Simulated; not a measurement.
# SnLiPd2, r2SCAN: a self-consistent calculation at fixed positions

Program: an electronic-structure code (development build), plane waves with its own PAW datasets. The cell is strained, with displaced atoms. It was generated, and needn't be a real material.

## Input

Lengths are in Å, energies in eV and positions fractional. Keys for the starting density, mixing and convergence are left out.

```yaml
crystal:
  lattice:
    - [-0.015658, 3.060158, 3.154437]
    - [3.086595, 0.016575, 3.122205]
    - [3.08442, 3.02575, 0.01875]
  atoms:
    - { symbol: Sn, position: [0.001581, 0.003563, 0.994048] }
    - { symbol: Li, position: [0.487655, 0.494002, 0.501708] }
    - { symbol: Pd, position: [0.239252, 0.246865, 0.252553] }
    - { symbol: Pd, position: [0.756071, 0.75969, 0.745593] }
kpoints:
  mp_grid: { grid: [5, 5, 5], shift: [0.5, 0.5, 0.5] }
magnetization:
  spin_polarized: false
scf:
  occupations: { method: fermi_dirac }
  lower_state_search: "off"
hamiltonian:
  pseudopotentials: { kind: paw }
  xc: r2scan
basis:
  ecutwfc: 500
```

## Result

- Free energy: -20217.7575 eV per cell, -5054.4394 eV per atom (its zero depends on the PAW datasets)
- Energy extrapolated to zero smearing: -20217.7366 eV per cell
- Valence electrons: 53
- k-points at the start of the run: 63
- Spin: not polarised

Electrons near each atom are the smooth valence density's integral over a sphere (radii in Å: Sn 1.40, Li 1.40, Pd 1.40). The spheres may overlap, only waves up to 11 Å⁻¹ are summed, and the values aren't ionic charges.

| Atom | Electrons |
|---|---|
| Sn 1 | 12.55 |
| Li 2 | 3.11 |
| Pd 3 | 17.48 |
| Pd 4 | 17.48 |

Long-wave Fourier components of the smooth valence density, as the integral over the cell of the density times exp(-iG·r), in electrons:

| h k l | d, Å | Re | Im |
|---|---|---|---|
| 1 0 0 | 3.594 | 8.69 | -0.24 |
| 1 1 1 | 3.570 | 5.36 | -0.17 |
| 0 1 0 | 3.544 | 8.26 | -0.31 |
| 0 0 1 | 3.540 | 6.61 | 0.36 |
| 1 1 0 | 3.129 | -13.7 | 0.10 |
| 0 1 1 | 3.093 | -13.7 | 0.54 |
| 1 0 1 | 3.034 | -13.5 | -0.13 |
| 1 0 -1 | 2.204 | 24.4 | 0.01 |
| 2 1 1 | 2.196 | 24.2 | 0.50 |
| 1 2 1 | 2.195 | 24.2 | -0.23 |
| 1 -1 0 | 2.172 | 24.0 | 0.72 |
| 0 1 -1 | 2.160 | 23.8 | -0.70 |
| 1 1 2 | 2.160 | 23.8 | 0.48 |
| 2 1 0 | 1.891 | 1.42 | -0.50 |

This state isn't known to be the ground state.
